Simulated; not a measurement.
# Nd3GaN, PBE: a self-consistent calculation at fixed positions

Program: an electronic-structure code (development build), plane waves with its own PAW datasets. The cell matches entry 1523788 of the Crystallography Open Database, at 1.043 times its volume per atom.

## Input

Lengths are in Å, energies in eV and positions fractional. Keys for the starting density, mixing and convergence are left out.

```yaml
crystal:
  lattice:
    - [5.13403961, 0.0, 0.0]
    - [0.0, 5.13403961, 0.0]
    - [0.0, 0.0, 5.13403961]
  atoms:
    - { symbol: Nd, position: [0.0, 0.5, 0.5], spin: 3.0 }
    - { symbol: Nd, position: [0.5, 0.0, 0.5], spin: 3.0 }
    - { symbol: Nd, position: [0.5, 0.5, 0.0], spin: 3.0 }
    - { symbol: Ga, position: [0.5, 0.5, 0.5] }
    - { symbol: "N", position: [0.0, 0.0, 0.0] }
kpoints:
  mp_grid: { grid: [4, 4, 4], shift: [0.5, 0.5, 0.5] }
magnetization:
  spin_polarized: true
scf:
  occupations: { method: fermi_dirac }
hamiltonian:
  pseudopotentials: { kind: paw }
  xc: pbe
basis:
  ecutwfc: 420
```

## Result

- Free energy: -26154.4031 eV per cell, -5230.8806 eV per atom (its zero depends on the PAW datasets)
- Energy extrapolated to zero smearing: -26154.1750 eV per cell
- Valence electrons: 60
- k-points at the start of the run: 32 (the crystal's symmetry wasn't imposed)
- Spin: collinear
- Total spin moment of the cell: about 11.1 μB

Electrons near each atom are the smooth valence density's integral over a sphere (radii in Å: Nd 1.40, Ga 1.40, N 1.02). The spheres may overlap, only waves up to 11 Å⁻¹ are summed, and the values aren't ionic charges. The spin moments are the program's own, from other spheres that don't overlap.

| Atom | Electrons | Spin moment, μB |
|---|---|---|
| Nd 1 | 11.76 | 3.30 |
| Nd 2 | 11.76 | 3.30 |
| Nd 3 | 11.76 | 3.30 |
| Ga 4 | 13.00 | 0.06 |
| N 5 | 4.24 | -0.46 |

Long-wave Fourier components of the smooth valence density, as its integral over the cell times exp(-iG·r), in electrons:

| h k l | d, Å | Re | Im |
|---|---|---|---|
| 0 0 1 | 5.134 | -17.4 | 0.00 |
| 0 1 0 | 5.134 | -17.4 | 0.00 |
| 1 0 0 | 5.134 | -17.4 | 0.00 |
| 0 1 1 | 3.630 | 6.13 | 0.00 |
| 0 1 -1 | 3.630 | 6.12 | 0.00 |
| 1 0 1 | 3.630 | 6.13 | 0.00 |
| 1 0 -1 | 3.630 | 6.12 | 0.00 |
| 1 1 0 | 3.630 | 6.13 | 0.00 |
| 1 -1 0 | 3.630 | 6.12 | 0.00 |
| 1 1 1 | 2.964 | 13.8 | 0.00 |
| 1 1 -1 | 2.964 | 13.8 | 0.00 |
| 1 -1 1 | 2.964 | 13.8 | 0.00 |
| 1 -1 -1 | 2.964 | 13.8 | 0.00 |
| 0 0 2 | 2.567 | 26.9 | 0.00 |

This state isn't known to be the ground state. An open f shell has many self-consistent states, and a run often ends in a higher one.
